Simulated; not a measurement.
# HoCu5, a composed functional: a self-consistent calculation at fixed positions

Program: an electronic-structure code (development build), plane waves with its own PAW datasets. The cell is a known structure type with other elements put in, then strained and with its atoms displaced. It was generated, and needn't be a real material.

## Input

Lengths are in Å, energies in eV and positions fractional. Keys for the starting density, mixing and convergence are left out.

```yaml
crystal:
  lattice:
    - [-0.020899, 3.45527, 3.629035]
    - [3.653078, 0.007161, 3.600974]
    - [3.691453, 3.465585, -0.031214]
  atoms:
    - { symbol: Ho, position: [0.992943, 0.00805, 0.974564] }
    - { symbol: Cu, position: [0.65708, 0.73, 0.54258] }
    - { symbol: Cu, position: [0.113115, 0.631941, 0.614762] }
    - { symbol: Cu, position: [0.628881, 0.608068, 0.136632] }
    - { symbol: Cu, position: [0.671025, 0.102065, 0.588484] }
    - { symbol: Cu, position: [0.226871, 0.26778, 0.205152] }
kpoints:
  mp_grid: { grid: [4, 5, 4], shift: [0.0, 0.5, 0.5] }
magnetization:
  spin_polarized: false
scf:
  occupations: { method: gaussian, width: 0.013 }
  lower_state_search: standard
hamiltonian:
  pseudopotentials: { kind: paw }
  xc: { exchange: r2scan, correlation: pbe }
basis:
  ecutwfc: 500
```

## Result

- Free energy: -44478.1451 eV per cell, -7413.0242 eV per atom (its zero depends on the PAW datasets)
- Energy extrapolated to zero smearing: -44478.1437 eV per cell
- Valence electrons: 116
- k-points at the start of the run: 40
- Spin: not polarised

Electrons near each atom are the smooth valence density's integral over a sphere (radii in Å: Ho 1.40, Cu 1.40). The spheres may overlap, only waves up to 11 Å⁻¹ are summed, and the values aren't ionic charges.

| Atom | Electrons |
|---|---|
| Ho 1 | 18.99 |
| Cu 2 | 18.96 |
| Cu 3 | 18.72 |
| Cu 4 | 18.65 |
| Cu 5 | 18.95 |
| Cu 6 | 18.33 |

Long-wave Fourier components of the smooth valence density, as the integral over the cell of the density times exp(-iG·r), in electrons:

| h k l | d, Å | Re | Im |
|---|---|---|---|
| 0 0 1 | 4.170 | -10.8 | -1.82 |
| 1 0 0 | 4.154 | 2.86 | 13.8 |
| 1 1 1 | 4.125 | -6.78 | -11.8 |
| 0 1 0 | 4.114 | 1.58 | 11.7 |
| 0 1 1 | 3.682 | -8.64 | -1.97 |
| 1 1 0 | 3.630 | -9.50 | 4.78 |
| 1 0 1 | 3.457 | 3.61 | -2.86 |
| 1 0 -1 | 2.606 | 20.4 | -19.8 |
| 1 2 1 | 2.564 | 31.6 | 14.5 |
| 1 1 2 | 2.526 | 21.7 | 16.0 |
| 1 -1 0 | 2.514 | 24.5 | 12.7 |
| 0 1 -1 | 2.504 | 15.8 | -22.5 |
| 2 1 1 | 2.502 | 25.3 | 9.94 |
| 0 1 2 | 2.217 | 24.4 | 30.7 |

This state isn't known to be the ground state. Spin polarisation was switched off, and a magnetic state may lie much lower.
